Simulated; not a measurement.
# Er2Sb2, PBE: a self-consistent calculation at fixed positions

Program: an electronic-structure code (development build), plane waves with its own PAW datasets. The cell matches entry 9008629 of the Crystallography Open Database, at 1.012 times its volume per atom.

## Input

Lengths are in Å, energies in eV and positions fractional. Keys for the starting density, mixing and convergence are left out.

```yaml
crystal:
  lattice:
    - [3.06561401, 6.13122801, 3.06561401]
    - [3.06561401, 0.0, 3.06561401]
    - [-3.06561401, 0.0, 3.06561401]
  atoms:
    - { symbol: Er, position: [0.0, 0.0, 0.0], spin: 3.0 }
    - { symbol: Er, position: [0.5, 0.0, 0.5], spin: -3.0 }
    - { symbol: Sb, position: [0.0, 0.5, 0.5] }
    - { symbol: Sb, position: [0.5, 0.5, 0.0] }
kpoints:
  mp_grid: { grid: [3, 5, 4], shift: [0.5, 0.5, 0.0] }
magnetization:
  spin_polarized: true
scf:
  occupations: { method: fermi_dirac }
hamiltonian:
  pseudopotentials: { kind: paw }
  xc: pbe
basis:
  ecutwfc: 420
```

## Result

- Free energy: -37147.4992 eV per cell, -9286.8748 eV per atom (its zero depends on the PAW datasets)
- Energy extrapolated to zero smearing: -37147.3869 eV per cell
- Valence electrons: 74
- k-points at the start of the run: 31 (the crystal's symmetry wasn't imposed)
- Spin: collinear
- Total spin moment of the cell: about 0.0 μB

Electrons near each atom are the smooth valence density's integral over a sphere (radii in Å: Er 1.40, Sb 1.40). The spheres may overlap, only waves up to 11 Å⁻¹ are summed, and the values aren't ionic charges. The spin moments are the program's own, from other spheres that don't overlap.

| Atom | Electrons | Spin moment, μB |
|---|---|---|
| Er 1 | 19.88 | 2.63 |
| Er 2 | 19.88 | -2.63 |
| Sb 3 | 13.29 | -0.01 |
| Sb 4 | 13.29 | 0.01 |

Long-wave Fourier components of the smooth valence density, as its integral over the cell times exp(-iG·r), in electrons:

| h k l | d, Å | Re | Im |
|---|---|---|---|
| 0 1 0 | 3.540 | 11.5 | 0.00 |
| 1 0 1 | 3.540 | 11.5 | 0.00 |
| 1 0 -1 | 3.540 | 11.5 | 0.00 |
| 2 1 0 | 3.540 | 11.5 | 0.00 |
| 1 1 1 | 3.066 | 47.4 | 0.00 |
| 1 1 -1 | 3.066 | 47.4 | 0.00 |
| 2 0 0 | 3.066 | 47.4 | 0.00 |
| 0 0 2 | 2.168 | 35.1 | 0.00 |
| 2 2 0 | 2.168 | 35.0 | 0.00 |
| 1 -1 1 | 2.168 | 35.0 | 0.00 |
| 1 -1 -1 | 2.168 | 35.0 | 0.00 |
| 3 1 1 | 2.168 | 35.0 | 0.00 |
| 3 1 -1 | 2.168 | 35.0 | 0.00 |
| 0 1 2 | 1.849 | 8.11 | 0.00 |

This state isn't known to be the ground state. An open f shell has many self-consistent states, and a run often ends in a higher one.
